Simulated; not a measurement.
# O8Cd4Sn2, r2SCAN: a self-consistent calculation at fixed positions

Program: an electronic-structure code (development build), plane waves with its own PAW datasets. The cell is a slab in vacuum. It was generated, and needn't be a real material.

## Input

Lengths are in Å, energies in eV and positions fractional. Keys for the starting density, mixing and convergence are left out.

```yaml
crystal:
  lattice:
    - [5.57349, 0.0, 0.0]
    - [0.009559, 9.983564, 0.0]
    - [0.0, 0.0, 18.99873234]
  atoms:
    - { symbol: O, position: [0.38109, 0.299972, 0.45359013] }
    - { symbol: O, position: [0.60337, 0.689331, 0.46412662] }
    - { symbol: O, position: [0.900514, 0.202988, 0.46372513] }
    - { symbol: O, position: [0.126883, 0.792324, 0.44739827] }
    - { symbol: Cd, position: [0.049914, 0.320781, 0.54038999] }
    - { symbol: Cd, position: [0.964861, 0.67889, 0.54966695] }
    - { symbol: Cd, position: [0.549219, 0.178863, 0.54657937] }
    - { symbol: Cd, position: [0.455161, 0.810326, 0.54382276] }
    - { symbol: Sn, position: [0.984105, 0.990858, 0.46049836] }
    - { symbol: Sn, position: [0.524228, 0.507278, 0.4666995] }
    - { symbol: O, position: [0.21815, 0.051938, 0.54469812] }
    - { symbol: O, position: [0.806888, 0.938368, 0.55260173] }
    - { symbol: O, position: [0.754864, 0.464165, 0.54984945] }
    - { symbol: O, position: [0.288383, 0.553195, 0.54208318] }
kpoints:
  mp_grid: { grid: [3, 2, 1], shift: [0.0, 0.5, 0.0] }
magnetization:
  spin_polarized: false
scf:
  occupations: { method: fermi_dirac }
  lower_state_search: "off"
hamiltonian:
  pseudopotentials: { kind: paw }
  xc: r2scan
efield:
  axis: 3
  dipole_correction: true
basis:
  ecutwfc: 500
```

## Result

- Free energy: -49685.1503 eV per cell, -3548.9393 eV per atom (its zero depends on the PAW datasets)
- Energy extrapolated to zero smearing: -49685.1289 eV per cell
- Valence electrons: 156
- k-points at the start of the run: 3
- Spin: not polarised

Electrons near each atom are the smooth valence density's integral over a sphere (radii in Å: O 0.95, Cd 1.40, Sn 1.40). The spheres may overlap, only waves up to 11 Å⁻¹ are summed, and the values aren't ionic charges.

| Atom | Electrons |
|---|---|
| O 1 | 5.44 |
| O 2 | 5.69 |
| O 3 | 5.54 |
| O 4 | 5.45 |
| Cd 5 | 18.68 |
| Cd 6 | 18.51 |
| Cd 7 | 18.49 |
| Cd 8 | 18.56 |
| Sn 9 | 12.17 |
| Sn 10 | 12.59 |
| O 11 | 5.53 |
| O 12 | 5.53 |
| O 13 | 5.59 |
| O 14 | 5.63 |

Long-wave Fourier components of the smooth valence density, as its integral over the cell times exp(-iG·r), in electrons:

| h k l | d, Å | Re | Im |
|---|---|---|---|
| 0 0 1 | 18.999 | -148 | 16.4 |
| 0 1 0 | 9.984 | -2.19 | 2.72 |
| 0 0 2 | 9.499 | 127 | -30.5 |
| 0 1 1 | 8.838 | 1.66 | -2.86 |
| 0 1 -1 | 8.838 | 2.89 | -1.79 |
| 0 1 2 | 6.882 | -1.42 | 2.20 |
| 0 1 -2 | 6.882 | -3.59 | 0.28 |
| 0 0 3 | 6.333 | -95.8 | 40.2 |
| 1 0 0 | 5.574 | 2.14 | 0.43 |
| 1 0 1 | 5.348 | -2.66 | -0.21 |
| 1 0 -1 | 5.348 | -1.03 | -0.50 |
| 0 1 3 | 5.348 | 1.49 | -0.94 |
| 0 1 -3 | 5.348 | 4.07 | 1.48 |
| 0 2 0 | 4.992 | -22.5 | -2.66 |

This state isn't known to be the ground state.
